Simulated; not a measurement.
# Ba2PAg2, a composed functional with spin-orbit coupling: a self-consistent calculation at fixed positions

Program: an electronic-structure code (development build), plane waves with its own PAW datasets. The cell is a crystal's, with a point defect. It was generated, and needn't be a real material.

## Input

Lengths are in Å, energies in eV and positions fractional. Keys for the starting density, mixing and convergence are left out.

```yaml
crystal:
  lattice:
    - [2.142798, 3.840826, -0.035243]
    - [-2.31692, 3.941355, -0.016302]
    - [-0.037192, -0.058434, 8.888012]
  atoms:
    - { symbol: Ba, position: [0.035028, 0.001055, 0.989899] }
    - { symbol: Ba, position: [0.008356, 0.015716, 0.506085] }
    - { symbol: P, position: [0.298686, 0.381836, 0.237637] }
    - { symbol: Ag, position: [0.355478, 0.303007, 0.744378] }
    - { symbol: Ag, position: [0.684007, 0.673507, 0.234862] }
kpoints:
  mp_grid: { grid: [3, 3, 1], shift: [0, 0, 0] }
magnetization:
  noncollinear: true
  spin_orbit: true
scf:
  occupations: { method: methfessel_paxton, width: 0.0365 }
hamiltonian:
  pseudopotentials: { kind: paw_fr }
  xc: { exchange: pbe, correlation: pbe, exx: { coeff: 0.105 } }
basis:
  ecutwfc: 420
```

## Result

The hybrid ran on the mesh above. Its free energy and density were then corrected to a 5×5×2 mesh, by adding the change that a PBE run showed between the two meshes.

- Free energy: -27849.6485 eV per cell, -5569.9297 eV per atom (its zero depends on the PAW datasets)
- Valence electrons: 63
- k-points at the start of the run: 5
- Spin: spinor wavefunctions, with every site's spin moment under 0.01 μB

Electrons near each atom are the smooth valence density's integral over a sphere (radii in Å: Ba 1.40, P 1.39, Ag 1.40). The spheres may overlap, only waves up to 11 Å⁻¹ are summed, and the values aren't ionic charges.

| Atom | Electrons |
|---|---|
| Ba 1 | 7.37 |
| Ba 2 | 7.35 |
| P 3 | 4.51 |
| Ag 4 | 18.05 |
| Ag 5 | 18.21 |

Long-wave Fourier components of the smooth valence density, as its integral over the cell times exp(-iG·r), in electrons:

| h k l | d, Å | Re | Im |
|---|---|---|---|
| 0 0 1 | 8.887 | 1.42 | -3.51 |
| 0 0 2 | 4.444 | -22.8 | -4.31 |
| 0 1 0 | 3.944 | -3.71 | -3.36 |
| 1 1 0 | 3.888 | -8.65 | 1.59 |
| 1 0 0 | 3.793 | -6.09 | -2.11 |
| 0 1 1 | 3.606 | 23.6 | 6.14 |
| 0 1 -1 | 3.603 | -24.7 | -2.23 |
| 1 1 -1 | 3.580 | 19.7 | -4.17 |
| 1 1 1 | 3.544 | -21.0 | 0.90 |
| 1 0 -1 | 3.507 | -21.8 | 2.59 |
| 1 0 1 | 3.471 | 20.9 | -1.20 |
| 0 0 3 | 2.962 | -2.59 | 1.96 |
| 0 1 2 | 2.951 | 18.6 | 3.35 |
| 0 1 -2 | 2.948 | 16.5 | -0.15 |

This state isn't known to be the ground state.
